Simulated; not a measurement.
# Al2Bi2H4, a composed functional: a self-consistent calculation at fixed positions

Program: an electronic-structure code (development build), plane waves with its own PAW datasets. The cell is a known structure type with other elements put in, then strained and with its atoms displaced. It was generated, and needn't be a real material.

## Input

Lengths are in Å, energies in eV and positions fractional. Keys for the starting density, mixing and convergence are left out.

```yaml
crystal:
  lattice:
    - [0.034128, 5.508811, -0.051472]
    - [5.399898, 0.034128, -0.079195]
    - [2.791415, 2.819827, -5.147657]
  atoms:
    - { symbol: Al, position: [0.497215, 0.496216, 0.003615] }
    - { symbol: Al, position: [0.246456, 0.746667, 0.514177] }
    - { symbol: Bi, position: [0.997548, 0.984617, 0.005293] }
    - { symbol: Bi, position: [0.756475, 0.247711, 0.492618] }
    - { symbol: H, position: [0.377651, 0.408424, 0.736996] }
    - { symbol: H, position: [0.626208, 0.143971, 0.239586] }
    - { symbol: H, position: [0.86356, 0.852987, 0.76074] }
    - { symbol: H, position: [0.137738, 0.638306, 0.246529] }
kpoints:
  mp_grid: { grid: [4, 4, 4], shift: [0.5, 0.5, 0.5] }
magnetization:
  spin_polarized: false
scf:
  occupations: { method: fermi_dirac }
  lower_state_search: "off"
hamiltonian:
  pseudopotentials: { kind: paw }
  xc: { exchange: { b88: 0.33, slater: 0.67 }, correlation: lda }
basis:
  ecutwfc: 420
```

## Result

- Free energy: -25581.5810 eV per cell, -3197.6976 eV per atom (its zero depends on the PAW datasets)
- Energy extrapolated to zero smearing: -25581.5249 eV per cell
- Valence electrons: 40
- k-points at the start of the run: 32
- Spin: not polarised

Electrons near each atom are the smooth valence density's integral over a sphere (radii in Å: Al 1.40, Bi 1.40, H 0.66). The spheres may overlap, only waves up to 11 Å⁻¹ are summed, and the values aren't ionic charges.

| Atom | Electrons |
|---|---|
| Al 1 | 1.64 |
| Al 2 | 1.64 |
| Bi 3 | 12.71 |
| Bi 4 | 12.70 |
| H 5 | 0.56 |
| H 6 | 0.56 |
| H 7 | 0.57 |
| H 8 | 0.56 |

Long-wave Fourier components of the smooth valence density, as its integral over the cell times exp(-iG·r), in electrons:

| h k l | d, Å | Re | Im |
|---|---|---|---|
| 0 0 1 | 5.080 | 0.07 | -0.82 |
| 1 0 1 | 4.880 | 9.98 | -9.95 |
| 0 1 1 | 4.825 | 8.88 | 10.4 |
| 1 0 0 | 4.805 | 10.2 | 9.93 |
| 0 1 0 | 4.710 | 9.58 | -8.48 |
| 1 1 1 | 3.879 | -0.03 | 0.50 |
| 1 -1 0 | 3.832 | -0.01 | -0.26 |
| 1 1 2 | 3.135 | 17.4 | -1.89 |
| 1 -1 -1 | 3.071 | 17.1 | -3.86 |
| 1 -1 1 | 3.048 | 16.6 | 1.62 |
| 1 1 0 | 3.034 | 17.0 | 3.35 |
| 1 0 2 | 2.909 | 6.74 | 7.03 |
| 0 1 2 | 2.907 | 8.08 | -6.97 |
| 1 0 -1 | 2.861 | 6.52 | -6.62 |

This state isn't known to be the ground state.
